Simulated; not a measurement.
# Tl2S4Ga2, r2SCAN: a self-consistent calculation at fixed positions

Program: an electronic-structure code (development build), plane waves with its own PAW datasets. The cell is a known structure type with other elements put in, at an estimated volume. It was generated, and needn't be a real material.

## Input

Lengths are in Å, energies in eV and positions fractional. Keys for the starting density, mixing and convergence are left out.

```yaml
crystal:
  lattice:
    - [0.0, 5.626329, 0.0]
    - [5.626329, 0.0, 0.0]
    - [2.813165, 2.813165, -5.631864]
  atoms:
    - { symbol: Tl, position: [0.5, 0.5, 0.0] }
    - { symbol: Tl, position: [0.25, 0.75, 0.5] }
    - { symbol: S, position: [0.375, 0.315, 0.75] }
    - { symbol: S, position: [0.685, 0.125, 0.25] }
    - { symbol: S, position: [0.875, 0.935, 0.75] }
    - { symbol: S, position: [0.065, 0.625, 0.25] }
    - { symbol: Ga, position: [0.0, 0.0, 0.0] }
    - { symbol: Ga, position: [0.75, 0.25, 0.5] }
kpoints:
  mp_grid: { grid: [4, 4, 3], shift: [0.5, 0.5, 0.5] }
magnetization:
  spin_polarized: false
scf:
  occupations: { method: fermi_dirac }
  lower_state_search: "off"
hamiltonian:
  pseudopotentials: { kind: paw }
  xc: r2scan
basis:
  ecutwfc: 500
```

## Result

- Free energy: -34122.7915 eV per cell, -4265.3489 eV per atom (its zero depends on the PAW datasets)
- Energy extrapolated to zero smearing: -34122.7859 eV per cell
- Valence electrons: 76
- k-points at the start of the run: 16
- Spin: not polarised

Electrons near each atom are the smooth valence density's integral over a sphere (radii in Å: Tl 1.40, S 1.32, Ga 1.40). The spheres may overlap, only waves up to 11 Å⁻¹ are summed, and the values aren't ionic charges.

| Atom | Electrons |
|---|---|
| Tl 1 | 11.42 |
| Tl 2 | 11.42 |
| S 3 | 5.51 |
| S 4 | 5.51 |
| S 5 | 5.51 |
| S 6 | 5.51 |
| Ga 7 | 12.35 |
| Ga 8 | 12.35 |

Long-wave Fourier components of the smooth valence density, as the integral over the cell of the density times exp(-iG·r), in electrons:

| h k l | d, Å | Re | Im |
|---|---|---|---|
| 0 1 0 | 5.033 | 3.28 | -3.28 |
| 0 1 1 | 5.033 | 3.28 | 3.28 |
| 1 0 0 | 5.033 | 3.28 | 3.28 |
| 1 0 1 | 5.033 | 3.28 | -3.28 |
| 1 1 0 | 3.249 | 33.8 | 11.3 |
| 1 -1 1 | 3.249 | 33.8 | 11.3 |
| 1 -1 -1 | 3.249 | 33.8 | -11.3 |
| 1 1 2 | 3.249 | 33.8 | -11.3 |
| 0 1 2 | 3.123 | 0.34 | -0.34 |
| 0 1 -1 | 3.123 | 0.34 | 0.34 |
| 1 0 2 | 3.123 | 0.34 | 0.34 |
| 1 0 -1 | 3.123 | 0.34 | -0.34 |
| 0 0 2 | 2.816 | 21.0 | 0.00 |
| 0 2 1 | 2.813 | 22.4 | 0.00 |

This state isn't known to be the ground state.
